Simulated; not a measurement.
# F2Ag2K4, a composed functional: a self-consistent calculation at fixed positions

Program: an electronic-structure code (development build), plane waves with its own PAW datasets. The cell is a known structure type with other elements put in, at an estimated volume. It was generated, and needn't be a real material.

## Input

Lengths are in Å, energies in eV and positions fractional. Keys for the starting density, mixing and convergence are left out.

```yaml
crystal:
  lattice:
    - [4.815518, 3.775664, 0.0]
    - [4.815518, -3.775664, 0.0]
    - [0.0, 0.0, -5.853408]
  atoms:
    - { symbol: F, position: [0.24794, 0.75206, 0.75] }
    - { symbol: F, position: [0.75206, 0.24794, 0.25] }
    - { symbol: Ag, position: [0.5, 0.5, 0.0] }
    - { symbol: Ag, position: [0.5, 0.5, 0.5] }
    - { symbol: K, position: [0.69043, 0.96835, 0.75] }
    - { symbol: K, position: [0.30957, 0.03165, 0.25] }
    - { symbol: K, position: [0.96835, 0.69043, 0.25] }
    - { symbol: K, position: [0.03165, 0.30957, 0.75] }
kpoints:
  mp_grid: { grid: [3, 3, 3], shift: [0.5, 0.5, 0.0] }
magnetization:
  spin_polarized: false
scf:
  occupations: { method: gaussian, width: 0.1359 }
  lower_state_search: "off"
hamiltonian:
  pseudopotentials: { kind: paw }
  xc: { exchange: slater, correlation: pbe }
basis:
  ecutwfc: 420
```

## Result

- Free energy: -22280.7955 eV per cell, -2785.0994 eV per atom (its zero depends on the PAW datasets)
- Energy extrapolated to zero smearing: -22280.7745 eV per cell
- Valence electrons: 88
- k-points at the start of the run: 8
- Spin: not polarised

Electrons near each atom are the smooth valence density's integral over a sphere (radii in Å: F 0.96, Ag 1.40, K 1.40). The spheres may overlap, only waves up to 11 Å⁻¹ are summed, and the values aren't ionic charges.

| Atom | Electrons |
|---|---|
| F 1 | 6.57 |
| F 2 | 6.57 |
| Ag 3 | 17.94 |
| Ag 4 | 17.94 |
| K 5 | 7.82 |
| K 6 | 7.82 |
| K 7 | 7.82 |
| K 8 | 7.82 |

Long-wave Fourier components of the smooth valence density, as its integral over the cell times exp(-iG·r), in electrons:

| h k l | d, Å | Re | Im |
|---|---|---|---|
| 0 1 0 | 5.942 | -24.9 | 0.00 |
| 1 0 0 | 5.942 | -24.9 | 0.00 |
| 1 1 0 | 4.816 | 30.3 | 0.00 |
| 0 1 1 | 4.170 | -3.22 | 0.00 |
| 0 1 -1 | 4.170 | 3.22 | 0.00 |
| 1 0 1 | 4.170 | 3.22 | 0.00 |
| 1 0 -1 | 4.170 | -3.22 | 0.00 |
| 1 -1 0 | 3.776 | 12.7 | 0.00 |
| 1 -1 1 | 3.173 | -20.2 | 0.00 |
| 1 -1 -1 | 3.173 | 20.2 | 0.00 |
| 0 2 0 | 2.971 | 15.9 | 0.00 |
| 2 0 0 | 2.971 | 15.9 | 0.00 |
| 1 2 0 | 2.954 | -37.2 | 0.00 |
| 2 1 0 | 2.954 | -37.2 | 0.00 |

This state isn't known to be the ground state.
